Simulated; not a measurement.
# PrCo2As2, PBE +U: a self-consistent calculation at fixed positions

Program: an electronic-structure code (development build), plane waves with its own PAW datasets. The cell is a known structure type with other elements put in, then strained and with its atoms displaced. It was generated, and needn't be a real material.

## Input

Lengths are in Å, energies in eV and positions fractional. Keys for the starting density, mixing and convergence are left out.

```yaml
crystal:
  lattice:
    - [-0.013102, 3.941202, 0.033413]
    - [4.053782, -0.013102, -0.061004]
    - [2.109711, 1.9151, -5.908501]
  atoms:
    - { symbol: Pr, position: [0.970848, 0.000387, 0.015547], spin: 2.0 }
    - { symbol: Co, position: [0.779555, 0.200017, 0.520731], spin: 3.0 }
    - { symbol: Co, position: [0.242156, 0.745946, 0.507204], spin: 3.0 }
    - { symbol: As, position: [0.375422, 0.35334, 0.294725], spin: 0.0 }
    - { symbol: As, position: [0.598417, 0.655441, 0.735363], spin: 0.0 }
kpoints:
  mp_grid: { grid: [5, 5, 3], shift: [0.0, 0.0, 0.5] }
magnetization:
  spin_polarized: true
scf:
  occupations: { method: fermi_dirac }
hamiltonian:
  pseudopotentials: { kind: paw }
  xc: pbe
  hubbard:
    projectors: all-electron-ortho-atomic
    sites: [{ species: Pr, l: f, u_eff: 4.08 }]
basis:
  ecutwfc: 420
```

## Result

- Free energy: -26901.4681 eV per cell, -5380.2936 eV per atom (its zero depends on the PAW datasets)
- Energy extrapolated to zero smearing: -26901.3925 eV per cell
- Valence electrons: 77
- k-points at the start of the run: 38
- Spin: collinear
- Total spin moment of the cell: about 3.6 μB

Electrons near each atom are the smooth valence density's integral over a sphere (radii in Å: Pr 1.40, Co 1.39, As 1.40). The spheres may overlap, only waves up to 11 Å⁻¹ are summed, and the values aren't ionic charges. The spin moments are the program's own, from other spheres that don't overlap.

| Atom | Electrons | Spin moment, μB |
|---|---|---|
| Pr 1 | 10.32 | 2.11 |
| Co 2 | 16.90 | 0.62 |
| Co 3 | 16.83 | 0.66 |
| As 4 | 14.29 | 0.00 |
| As 5 | 14.40 | 0.00 |

Eigenvalues of the Hubbard occupation matrices (spin up; spin down):

- Pr 1 4f: 0.01 0.01 0.01 0.01 0.05 1.00 1.00; 0.00 0.00 0.01 0.01 0.01 0.01 0.01

Long-wave Fourier components of the smooth valence density, as the integral over the cell of the density times exp(-iG·r), in electrons:

| h k l | d, Å | Re | Im |
|---|---|---|---|
| 0 0 1 | 5.892 | -26.0 | 2.22 |
| 0 1 1 | 3.868 | -11.3 | 0.96 |
| 0 1 0 | 3.797 | -2.04 | 1.02 |
| 1 0 0 | 3.756 | -7.03 | -0.31 |
| 1 0 1 | 3.719 | -8.40 | 1.46 |
| 0 0 2 | 2.946 | 11.6 | -1.92 |
| 0 1 2 | 2.864 | 22.5 | -4.54 |
| 1 -1 0 | 2.834 | 0.66 | 8.62 |
| 1 1 1 | 2.817 | -0.26 | -0.69 |
| 1 0 -1 | 2.805 | 17.6 | 3.97 |
| 0 1 -1 | 2.779 | 17.7 | 0.46 |
| 1 0 2 | 2.759 | 27.4 | -3.13 |
| 1 -1 -1 | 2.587 | 27.7 | -1.98 |
| 1 1 2 | 2.550 | 22.0 | -1.07 |

This state isn't known to be the ground state. An open f shell has many self-consistent states, and a run often ends in a higher one.
